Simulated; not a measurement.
# O4Cu2Ag2, r2SCAN +U: a self-consistent calculation at fixed positions

Program: an electronic-structure code (development build), plane waves with its own PAW datasets. The cell matches entry 1509290 of the Crystallography Open Database, at 1.024 times its volume per atom.

## Input

Lengths are in Å, energies in eV and positions fractional. Keys for the starting density, mixing and convergence are left out.

```yaml
crystal:
  lattice:
    - [5.91225876, 0.0, 0.0]
    - [0.0, 2.8284741, 0.0]
    - [-1.90358061, 0.0, 5.82193748]
  atoms:
    - { symbol: O, position: [0.2969, 0.504, 0.3561] }
    - { symbol: O, position: [0.7031, 0.004, 0.1439] }
    - { symbol: O, position: [0.7031, 0.496, 0.6439] }
    - { symbol: O, position: [0.2969, 0.996, 0.8561] }
    - { symbol: Cu, position: [0.5, 0.0, 0.5] }
    - { symbol: Cu, position: [0.5, 0.5, 0.0] }
    - { symbol: Ag, position: [0.0, 0.0, 0.0] }
    - { symbol: Ag, position: [0.0, 0.5, 0.5] }
kpoints:
  mp_grid: { grid: [3, 6, 3], shift: [0.5, 0.5, 0.5] }
magnetization:
  spin_polarized: true
scf:
  occupations: { method: cold, width: 0.0481 }
hamiltonian:
  pseudopotentials: { kind: paw }
  xc: r2scan
  hubbard: { projectors: atomic, sites: [{ species: Cu, l: d, u_eff: 1.62 }] }
basis:
  ecutwfc: 500
```

## Result

- Free energy: -30737.3330 eV per cell, -3842.1666 eV per atom (its zero depends on the PAW datasets)
- Energy extrapolated to zero smearing: -30737.3330 eV per cell
- Valence electrons: 100
- k-points at the start of the run: 15
- Spin: collinear, with every site's spin moment under 0.01 μB

Electrons near each atom are the smooth valence density's integral over a sphere (radii in Å: O 0.95, Cu 1.40, Ag 1.40). The spheres may overlap, only waves up to 11 Å⁻¹ are summed, and the values aren't ionic charges.

| Atom | Electrons |
|---|---|
| O 1 | 5.61 |
| O 2 | 5.61 |
| O 3 | 5.61 |
| O 4 | 5.61 |
| Cu 5 | 19.37 |
| Cu 6 | 19.37 |
| Ag 7 | 17.97 |
| Ag 8 | 17.97 |

Long-wave Fourier components of the smooth valence density, as its integral over the cell times exp(-iG·r), in electrons:

| h k l | d, Å | Re | Im |
|---|---|---|---|
| 1 0 0 | 5.620 | -7.72 | 0.00 |
| 1 0 -2 | 2.992 | -18.6 | 0.00 |
| 0 0 2 | 2.911 | 49.0 | 0.00 |
| 2 0 0 | 2.810 | 37.9 | 0.00 |
| 0 1 1 | 2.544 | 5.11 | 0.00 |
| 0 1 -1 | 2.544 | 5.11 | 0.00 |
| 1 1 0 | 2.526 | 0.38 | 0.00 |
| 1 -1 0 | 2.526 | -0.38 | 0.00 |
| 1 1 -1 | 2.446 | 33.2 | 0.00 |
| 1 -1 -1 | 2.446 | 33.2 | 0.00 |
| 2 0 -2 | 2.435 | 58.2 | 0.00 |
| 1 0 2 | 2.308 | 9.11 | 0.00 |
| 1 1 1 | 2.208 | 51.4 | 0.00 |
| 1 -1 1 | 2.208 | 51.4 | 0.00 |

This state isn't known to be the ground state.
